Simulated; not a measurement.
# Lu3SiGa2Zr3, a composed functional: a self-consistent calculation at fixed positions

Program: an electronic-structure code (development build), plane waves with its own PAW datasets. The cell is a known structure type with other elements put in, then strained and with its atoms displaced. It was generated, and needn't be a real material.

## Input

Lengths are in Å, energies in eV and positions fractional. Keys for the starting density, mixing and convergence are left out.

```yaml
crystal:
  lattice:
    - [3.660674, 6.264606, -0.033946]
    - [-3.46958, 6.154278, -0.099592]
    - [0.040061, -0.047051, 4.437602]
  atoms:
    - { symbol: Lu, position: [0.549774, 0.451222, 0.525597] }
    - { symbol: Lu, position: [0.445847, 0.98907, 0.507716] }
    - { symbol: Lu, position: [0.999227, 0.562581, 0.4947] }
    - { symbol: Si, position: [0.984156, 0.017271, 0.50967] }
    - { symbol: Ga, position: [0.325692, 0.327845, 0.99101] }
    - { symbol: Ga, position: [0.645009, 0.688817, 0.010598] }
    - { symbol: Zr, position: [0.259831, 0.749115, 0.983531] }
    - { symbol: Zr, position: [0.738519, 0.016899, 0.989211] }
    - { symbol: Zr, position: [0.009621, 0.231708, 0.99141] }
kpoints:
  mp_grid: { grid: [3, 3, 4], shift: [0.5, 0.5, 0.0] }
magnetization:
  spin_polarized: false
scf:
  occupations: { method: gaussian, width: 0.0781 }
  lower_state_search: "off"
hamiltonian:
  pseudopotentials: { kind: paw }
  xc: { exchange: b88, correlation: pbe }
basis:
  ecutwfc: 420
```

## Result

- Free energy: -65122.4746 eV per cell, -7235.8305 eV per atom (its zero depends on the PAW datasets)
- Energy extrapolated to zero smearing: -65122.4573 eV per cell
- Valence electrons: 141
- k-points at the start of the run: 19
- Spin: not polarised

Electrons near each atom are the smooth valence density's integral over a sphere (radii in Å: Lu 1.40, Si 1.40, Ga 1.40, Zr 1.40). The spheres may overlap, only waves up to 11 Å⁻¹ are summed, and the values aren't ionic charges.

| Atom | Electrons |
|---|---|
| Lu 1 | 22.91 |
| Lu 2 | 22.91 |
| Lu 3 | 22.84 |
| Si 4 | 3.38 |
| Ga 5 | 12.37 |
| Ga 6 | 12.37 |
| Zr 7 | 10.18 |
| Zr 8 | 10.13 |
| Zr 9 | 10.17 |

Long-wave Fourier components of the smooth valence density, as its integral over the cell times exp(-iG·r), in electrons:

| h k l | d, Å | Re | Im |
|---|---|---|---|
| 1 0 0 | 6.265 | -21.2 | -1.97 |
| 1 1 0 | 6.206 | -17.7 | -1.67 |
| 0 1 0 | 6.099 | -15.7 | 2.58 |
| 0 0 1 | 4.436 | -16.7 | 5.61 |
| 1 1 -1 | 3.647 | 12.0 | -4.09 |
| 0 1 -1 | 3.634 | 12.2 | -2.28 |
| 1 0 1 | 3.630 | 11.2 | -4.93 |
| 2 1 0 | 3.627 | -8.12 | 14.1 |
| 1 0 -1 | 3.611 | 9.78 | 2.68 |
| 1 1 1 | 3.572 | 10.9 | 3.34 |
| 1 -1 0 | 3.563 | -6.00 | -5.52 |
| 0 1 1 | 3.543 | 15.9 | -3.76 |
| 1 2 0 | 3.531 | -5.43 | -15.0 |
| 2 0 0 | 3.133 | 32.8 | -1.16 |

This state isn't known to be the ground state.
